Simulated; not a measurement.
# Sb2Tm2, PBE: a self-consistent calculation at fixed positions

Program: an electronic-structure code (development build), plane waves with its own PAW datasets. The cell is disordered. It was generated, and needn't be a real material.

## Input

Lengths are in Å, energies in eV and positions fractional. Keys for the starting density, mixing and convergence are left out.

```yaml
crystal:
  lattice:
    - [5.463851, 0.67058, 0.035192]
    - [0.52411, 5.353372, -0.605586]
    - [0.055558, -0.959186, 4.447069]
  atoms:
    - { symbol: Sb, position: [0.124134, 0.705102, 0.518968] }
    - { symbol: Sb, position: [0.596916, 0.841748, 0.570329] }
    - { symbol: Tm, position: [0.498935, 0.455195, 0.925637] }
    - { symbol: Tm, position: [0.032734, 0.13576, 0.181141] }
kpoints:
  mp_grid: { grid: [4, 4, 4], shift: [0.0, 0.5, 0.0] }
magnetization:
  spin_polarized: false
scf:
  occupations: { method: fermi_dirac }
  lower_state_search: "off"
hamiltonian:
  pseudopotentials: { kind: paw }
  xc: pbe
basis:
  ecutwfc: 420
```

## Result

- Free energy: -38793.5902 eV per cell, -9698.3975 eV per atom (its zero depends on the PAW datasets)
- Energy extrapolated to zero smearing: -38793.2261 eV per cell
- Valence electrons: 76
- k-points at the start of the run: 32
- Spin: not polarised

Electrons near each atom are the smooth valence density's integral over a sphere (radii in Å: Sb 1.40, Tm 1.40). The spheres may overlap, only waves up to 11 Å⁻¹ are summed, and the values aren't ionic charges.

| Atom | Electrons |
|---|---|
| Sb 1 | 13.30 |
| Sb 2 | 13.23 |
| Tm 3 | 20.90 |
| Tm 4 | 20.84 |

Long-wave Fourier components of the smooth valence density, as its integral over the cell times exp(-iG·r), in electrons:

| h k l | d, Å | Re | Im |
|---|---|---|---|
| 1 0 0 | 5.364 | -1.82 | -5.88 |
| 0 1 0 | 5.003 | -2.70 | 1.74 |
| 0 0 1 | 4.306 | 2.94 | -2.32 |
| 1 1 0 | 4.154 | 21.6 | -5.10 |
| 0 1 -1 | 3.955 | 2.34 | -12.2 |
| 1 0 1 | 3.471 | -12.6 | -25.2 |
| 1 1 -1 | 3.378 | 36.3 | -3.57 |
| 1 -1 0 | 3.306 | 21.2 | 10.5 |
| 1 0 -1 | 3.255 | -3.06 | 24.9 |
| 1 -1 1 | 3.018 | 33.7 | -9.00 |
| 0 1 1 | 2.841 | -23.3 | -37.0 |
| 1 1 1 | 2.710 | 5.47 | -8.86 |
| 2 0 0 | 2.682 | 31.4 | -21.6 |
| 2 1 0 | 2.622 | 5.81 | -17.7 |

This state isn't known to be the ground state.
